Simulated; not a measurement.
# Zr5HfIn2, r2SCAN with spin-orbit coupling: a self-consistent calculation at fixed positions

Program: an electronic-structure code (development build), plane waves with its own PAW datasets. The cell is a crystal's, with a point defect. It was generated, and needn't be a real material.

## Input

Lengths are in Å, energies in eV and positions fractional. Keys for the starting density, mixing and convergence are left out.

```yaml
crystal:
  lattice:
    - [4.456623, -0.025715, -4.495952]
    - [-0.008444, 4.440339, 0.01727]
    - [4.442884, 0.008826, 4.482213]
  atoms:
    - { symbol: Zr, position: [0.254106, 0.48793, 0.75329] }
    - { symbol: Hf, position: [0.745725, 0.494833, 0.25883] }
    - { symbol: Zr, position: [0.973592, 0.984242, 0.503957] }
    - { symbol: Zr, position: [0.484274, 0.028691, 0.040181] }
    - { symbol: Zr, position: [0.278997, 0.495055, 0.223202] }
    - { symbol: Zr, position: [0.759994, 0.495207, 0.740889] }
    - { symbol: In, position: [0.975353, 0.027044, 0.030659] }
    - { symbol: In, position: [0.510531, 0.004118, 0.483689] }
kpoints:
  mp_grid: { grid: [3, 4, 3], shift: [0.5, 0.0, 0.0] }
magnetization:
  noncollinear: true
  spin_orbit: true
scf:
  occupations: { method: fermi_dirac }
hamiltonian:
  pseudopotentials: { kind: paw_fr }
  xc: r2scan
basis:
  ecutwfc: 500
```

## Result

- Free energy: -47862.8558 eV per cell, -5982.8570 eV per atom (its zero depends on the PAW datasets)
- Energy extrapolated to zero smearing: -47862.7447 eV per cell
- Valence electrons: 112
- k-points at the start of the run: 19
- Spin: spinor wavefunctions, with every site's spin moment under 0.01 μB

Electrons near each atom are the smooth valence density's integral over a sphere (radii in Å: Zr 1.40, Hf 1.40, In 1.40). The spheres may overlap, only waves up to 11 Å⁻¹ are summed, and the values aren't ionic charges.

| Atom | Electrons |
|---|---|
| Zr 1 | 10.00 |
| Hf 2 | 24.08 |
| Zr 3 | 10.08 |
| Zr 4 | 10.21 |
| Zr 5 | 10.18 |
| Zr 6 | 10.05 |
| In 7 | 11.69 |
| In 8 | 11.75 |

Long-wave Fourier components of the smooth valence density, as its integral over the cell times exp(-iG·r), in electrons:

| h k l | d, Å | Re | Im |
|---|---|---|---|
| 1 0 0 | 6.330 | -2.28 | 16.7 |
| 0 0 1 | 6.311 | -0.44 | -18.8 |
| 1 0 -1 | 4.489 | -10.5 | -8.61 |
| 1 0 1 | 4.450 | 15.8 | -0.76 |
| 0 1 0 | 4.440 | -10.2 | -4.52 |
| 1 -1 0 | 3.649 | 1.27 | -10.8 |
| 0 1 1 | 3.636 | -1.14 | 4.76 |
| 0 1 -1 | 3.627 | 0.36 | -11.2 |
| 1 1 0 | 3.621 | 1.42 | -9.11 |
| 1 -1 -1 | 3.169 | 15.5 | 2.76 |
| 2 0 0 | 3.165 | -8.59 | 7.09 |
| 0 0 2 | 3.155 | -9.21 | -5.28 |
| 1 -1 1 | 3.149 | -8.18 | 2.44 |
| 1 1 -1 | 3.145 | 15.5 | 2.12 |

This state isn't known to be the ground state.
